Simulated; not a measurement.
# Y2Pd4, a composed functional: a self-consistent calculation at fixed positions

Program: an electronic-structure code (development build), plane waves with its own PAW datasets. The cell is a known structure type with other elements put in, then strained and with its atoms displaced. It was generated, and needn't be a real material.

## Input

Lengths are in Å, energies in eV and positions fractional. Keys for the starting density, mixing and convergence are left out.

```yaml
crystal:
  lattice:
    - [0.023104, 3.667972, 3.611034]
    - [3.692578, -0.023604, 3.657742]
    - [3.697478, 3.719579, -0.028504]
  atoms:
    - { symbol: "Y", position: [0.973904, 0.992796, 0.028859] }
    - { symbol: "Y", position: [0.2292, 0.240927, 0.25641] }
    - { symbol: Pd, position: [0.612985, 0.650303, 0.610769] }
    - { symbol: Pd, position: [0.129015, 0.571552, 0.673167] }
    - { symbol: Pd, position: [0.599673, 0.633057, 0.129985] }
    - { symbol: Pd, position: [0.621334, 0.129959, 0.621352] }
kpoints:
  mp_grid: { grid: [4, 4, 4], shift: [0.0, 0.0, 0.0] }
magnetization:
  spin_polarized: false
scf:
  occupations: { method: fermi_dirac }
  lower_state_search: "off"
hamiltonian:
  pseudopotentials: { kind: paw }
  xc: { exchange: r2scan, correlation: pbe }
basis:
  ecutwfc: 500
```

## Result

- Free energy: -35663.5423 eV per cell, -5943.9237 eV per atom (its zero depends on the PAW datasets)
- Energy extrapolated to zero smearing: -35663.5062 eV per cell
- Valence electrons: 94
- k-points at the start of the run: 36
- Spin: not polarised

Electrons near each atom are the smooth valence density's integral over a sphere (radii in Å: Y 1.40, Pd 1.40). The spheres may overlap, only waves up to 11 Å⁻¹ are summed, and the values aren't ionic charges.

| Atom | Electrons |
|---|---|
| Y 1 | 9.01 |
| Y 2 | 9.01 |
| Pd 3 | 17.69 |
| Pd 4 | 17.72 |
| Pd 5 | 17.68 |
| Pd 6 | 17.72 |

Long-wave Fourier components of the smooth valence density, as its integral over the cell times exp(-iG·r), in electrons:

| h k l | d, Å | Re | Im |
|---|---|---|---|
| 0 0 1 | 4.280 | -11.5 | 12.9 |
| 0 1 0 | 4.273 | -13.6 | 11.2 |
| 1 1 1 | 4.237 | -13.2 | -13.9 |
| 1 0 0 | 4.201 | -14.9 | 11.3 |
| 1 0 1 | 3.705 | 5.49 | -1.33 |
| 0 1 1 | 3.683 | 0.66 | -1.00 |
| 1 1 0 | 3.648 | -3.69 | -0.39 |
| 0 1 -1 | 2.627 | 6.29 | 5.83 |
| 1 1 2 | 2.622 | 8.27 | -4.31 |
| 1 -1 0 | 2.602 | 8.78 | 8.50 |
| 1 2 1 | 2.599 | 8.05 | 6.69 |
| 1 0 -1 | 2.585 | 8.86 | -2.74 |
| 2 1 1 | 2.573 | 8.01 | 4.10 |
| 1 0 2 | 2.246 | 10.3 | 22.3 |

This state isn't known to be the ground state.
